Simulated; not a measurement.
# Ba2GdCu2Se6, LDA: a self-consistent calculation at fixed positions

Program: an electronic-structure code (development build), plane waves with its own PAW datasets. The cell is a crystal's, with a point defect. It was generated, and needn't be a real material.

## Input

Lengths are in Å, energies in eV and positions fractional. Keys for the starting density, mixing and convergence are left out.

```yaml
crystal:
  lattice:
    - [4.250217, 0.006695, 0.031721]
    - [2.113991, -7.00878, 0.007798]
    - [-0.08089, -0.012383, -10.860252]
  atoms:
    - { symbol: Ba, position: [0.789842, 0.511704, 0.74981] }
    - { symbol: Ba, position: [0.297266, 0.462874, 0.25658] }
    - { symbol: Gd, position: [0.005898, 0.008399, 0.497869] }
    - { symbol: Cu, position: [0.471455, 0.084871, 0.760345] }
    - { symbol: Cu, position: [0.548324, 0.903314, 0.233981] }
    - { symbol: Se, position: [0.394465, 0.27474, 0.942983] }
    - { symbol: Se, position: [0.628344, 0.719956, 0.448283] }
    - { symbol: Se, position: [0.622531, 0.760943, 0.081686] }
    - { symbol: Se, position: [0.376267, 0.273711, 0.571832] }
    - { symbol: Se, position: [0.027746, 0.83517, 0.747831] }
    - { symbol: Se, position: [0.911097, 0.161158, 0.256353] }
kpoints:
  mp_grid: { grid: [5, 3, 2], shift: [0.0, 0.0, 0.5] }
magnetization:
  spin_polarized: false
scf:
  occupations: { method: fermi_dirac }
  lower_state_search: "off"
hamiltonian:
  pseudopotentials: { kind: paw }
  xc: lda
basis:
  ecutwfc: 420
```

## Result

- Free energy: -66099.6855 eV per cell, -6009.0623 eV per atom (its zero depends on the PAW datasets)
- Energy extrapolated to zero smearing: -66099.1378 eV per cell
- Valence electrons: 172
- k-points at the start of the run: 15
- Spin: not polarised

Electrons near each atom are the smooth valence density's integral over a sphere (radii in Å: Ba 1.40, Gd 1.40, Cu 1.40, Se 1.40). The spheres may overlap, only waves up to 11 Å⁻¹ are summed, and the values aren't ionic charges.

| Atom | Electrons |
|---|---|
| Ba 1 | 7.37 |
| Ba 2 | 7.37 |
| Gd 3 | 15.80 |
| Cu 4 | 18.41 |
| Cu 5 | 18.92 |
| Se 6 | 14.81 |
| Se 7 | 14.97 |
| Se 8 | 15.31 |
| Se 9 | 15.05 |
| Se 10 | 14.98 |
| Se 11 | 15.00 |

Long-wave Fourier components of the smooth valence density, as its integral over the cell times exp(-iG·r), in electrons:

| h k l | d, Å | Re | Im |
|---|---|---|---|
| 0 0 1 | 10.859 | -15.7 | -0.49 |
| 0 1 0 | 7.012 | 39.7 | -0.75 |
| 0 1 1 | 5.897 | 5.34 | -1.07 |
| 0 1 -1 | 5.885 | -24.3 | 1.43 |
| 0 0 2 | 5.430 | -23.1 | -4.85 |
| 0 1 2 | 4.298 | -14.7 | -4.37 |
| 0 1 -2 | 4.288 | -26.8 | 0.96 |
| 1 0 0 | 4.071 | -32.4 | 7.41 |
| 1 1 0 | 4.064 | -29.8 | 6.51 |
| 1 0 -1 | 3.831 | -36.9 | -3.11 |
| 1 1 -1 | 3.823 | 15.6 | 7.81 |
| 1 0 1 | 3.793 | 4.37 | 3.88 |
| 1 1 1 | 3.789 | -46.9 | 0.96 |
| 0 0 3 | 3.620 | -20.4 | -0.64 |

This state isn't known to be the ground state.
